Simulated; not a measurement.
# KTe3Co, PBE: a self-consistent calculation at fixed positions

Program: an electronic-structure code (development build), plane waves with its own PAW datasets. The cell is a known structure type with other elements put in, at an estimated volume. It was generated, and needn't be a real material.

## Input

Lengths are in Å, energies in eV and positions fractional. Keys for the starting density, mixing and convergence are left out.

```yaml
crystal:
  lattice:
    - [4.969872, 0.0, 0.0]
    - [0.0, 4.969872, 0.0]
    - [0.0, 0.0, 4.969872]
  atoms:
    - { symbol: K, position: [0.0, 0.0, 0.0] }
    - { symbol: Te, position: [0.0, 0.5, 0.5] }
    - { symbol: Te, position: [0.5, 0.0, 0.5] }
    - { symbol: Te, position: [0.5, 0.5, 0.0] }
    - { symbol: Co, position: [0.5, 0.5, 0.5] }
kpoints:
  mp_grid: { grid: [4, 4, 4], shift: [0.0, 0.0, 0.0] }
magnetization:
  spin_polarized: false
scf:
  occupations: { method: fermi_dirac }
  lower_state_search: "off"
hamiltonian:
  pseudopotentials: { kind: paw }
  xc: pbe
basis:
  ecutwfc: 420
```

## Result

- Free energy: -27603.6493 eV per cell, -5520.7299 eV per atom (its zero depends on the PAW datasets)
- Energy extrapolated to zero smearing: -27603.5525 eV per cell
- Valence electrons: 74
- k-points at the start of the run: 10
- Spin: not polarised

Electrons near each atom are the smooth valence density's integral over a sphere (radii in Å: K 1.40, Te 1.40, Co 1.39). The spheres may overlap, only waves up to 11 Å⁻¹ are summed, and the values aren't ionic charges.

| Atom | Electrons |
|---|---|
| K 1 | 7.92 |
| Te 2 | 14.13 |
| Te 3 | 14.13 |
| Te 4 | 14.13 |
| Co 5 | 17.17 |

Long-wave Fourier components of the smooth valence density, as its integral over the cell times exp(-iG·r), in electrons:

| h k l | d, Å | Re | Im |
|---|---|---|---|
| 0 0 1 | 4.970 | -20.9 | 0.00 |
| 0 1 0 | 4.970 | -20.9 | 0.00 |
| 1 0 0 | 4.970 | -20.9 | 0.00 |
| 0 1 1 | 3.514 | 8.63 | 0.00 |
| 0 1 -1 | 3.514 | 8.63 | 0.00 |
| 1 0 1 | 3.514 | 8.63 | 0.00 |
| 1 0 -1 | 3.514 | 8.63 | 0.00 |
| 1 1 0 | 3.514 | 8.63 | 0.00 |
| 1 -1 0 | 3.514 | 8.63 | 0.00 |
| 1 1 1 | 2.869 | 19.4 | 0.00 |
| 1 1 -1 | 2.869 | 19.4 | 0.00 |
| 1 -1 1 | 2.869 | 19.4 | 0.00 |
| 1 -1 -1 | 2.869 | 19.4 | 0.00 |
| 0 0 2 | 2.485 | 38.8 | 0.00 |

This state isn't known to be the ground state.
